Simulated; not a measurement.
# GeSrP2O8, PBE with spin-orbit coupling: a self-consistent calculation at fixed positions

Program: an electronic-structure code (development build), plane waves with its own PAW datasets. The cell is strained, with displaced atoms. It was generated, and needn't be a real material.

## Input

Lengths are in Å, energies in eV and positions fractional. Keys for the starting density, mixing and convergence are left out.

```yaml
crystal:
  lattice:
    - [3.877991, 2.642653, 0.044567]
    - [3.794134, -2.512555, -0.071921]
    - [0.533801, -0.159901, -7.537502]
  atoms:
    - { symbol: Ge, position: [0.00185, 0.989604, 0.990032] }
    - { symbol: Sr, position: [0.003659, 0.002952, 0.490055] }
    - { symbol: P, position: [0.362087, 0.362909, 0.798879] }
    - { symbol: P, position: [0.630071, 0.634979, 0.20167] }
    - { symbol: O, position: [0.239714, 0.248183, 0.949768] }
    - { symbol: O, position: [0.771978, 0.761353, 0.043071] }
    - { symbol: O, position: [0.299871, 0.31361, 0.598814] }
    - { symbol: O, position: [0.690442, 0.705331, 0.400723] }
    - { symbol: O, position: [0.731452, 0.227668, 0.815139] }
    - { symbol: O, position: [0.770342, 0.272058, 0.192506] }
    - { symbol: O, position: [0.272636, 0.769188, 0.182124] }
    - { symbol: O, position: [0.245213, 0.724027, 0.807129] }
kpoints:
  mp_grid: { grid: [4, 4, 3], shift: [0.5, 0.5, 0.5] }
magnetization:
  noncollinear: true
  spin_orbit: true
scf:
  occupations: { method: fermi_dirac }
hamiltonian:
  pseudopotentials: { kind: paw_fr }
  xc: pbe
basis:
  ecutwfc: 420
```

## Result

- Free energy: -13897.5097 eV per cell, -1158.1258 eV per atom (its zero depends on the PAW datasets)
- Energy extrapolated to zero smearing: -13897.5097 eV per cell
- Valence electrons: 82
- k-points at the start of the run: 24
- Spin: spinor wavefunctions, with every site's spin moment under 0.01 μB

Electrons near each atom are the smooth valence density's integral over a sphere (radii in Å: Ge 1.40, Sr 1.40, P 1.39, O 0.95). The spheres may overlap, only waves up to 11 Å⁻¹ are summed, and the values aren't ionic charges.

| Atom | Electrons |
|---|---|
| Ge 1 | 14.32 |
| Sr 2 | 8.00 |
| P 3 | 9.95 |
| P 4 | 9.34 |
| O 5 | 6.09 |
| O 6 | 6.01 |
| O 7 | 5.80 |
| O 8 | 5.78 |
| O 9 | 5.90 |
| O 10 | 5.92 |
| O 11 | 5.92 |
| O 12 | 5.95 |

Long-wave Fourier components of the smooth valence density, as its integral over the cell times exp(-iG·r), in electrons:

| h k l | d, Å | Re | Im |
|---|---|---|---|
| 0 0 1 | 7.530 | 17.0 | 0.55 |
| 1 0 0 | 4.345 | 10.9 | -0.52 |
| 0 1 0 | 4.201 | 10.5 | 0.74 |
| 1 1 0 | 3.824 | 17.5 | 0.82 |
| 0 1 1 | 3.797 | 18.4 | 0.61 |
| 1 0 1 | 3.771 | 19.3 | 0.15 |
| 0 0 2 | 3.765 | 9.78 | 2.31 |
| 1 0 -1 | 3.756 | -4.72 | -0.07 |
| 0 1 -1 | 3.552 | -4.10 | 0.83 |
| 1 1 1 | 3.518 | -2.84 | 1.25 |
| 1 1 -1 | 3.310 | 19.4 | 0.88 |
| 0 1 2 | 2.920 | 13.6 | 2.93 |
| 1 0 2 | 2.852 | 12.3 | 1.01 |
| 1 0 -2 | 2.839 | 17.4 | -1.26 |

This state isn't known to be the ground state.
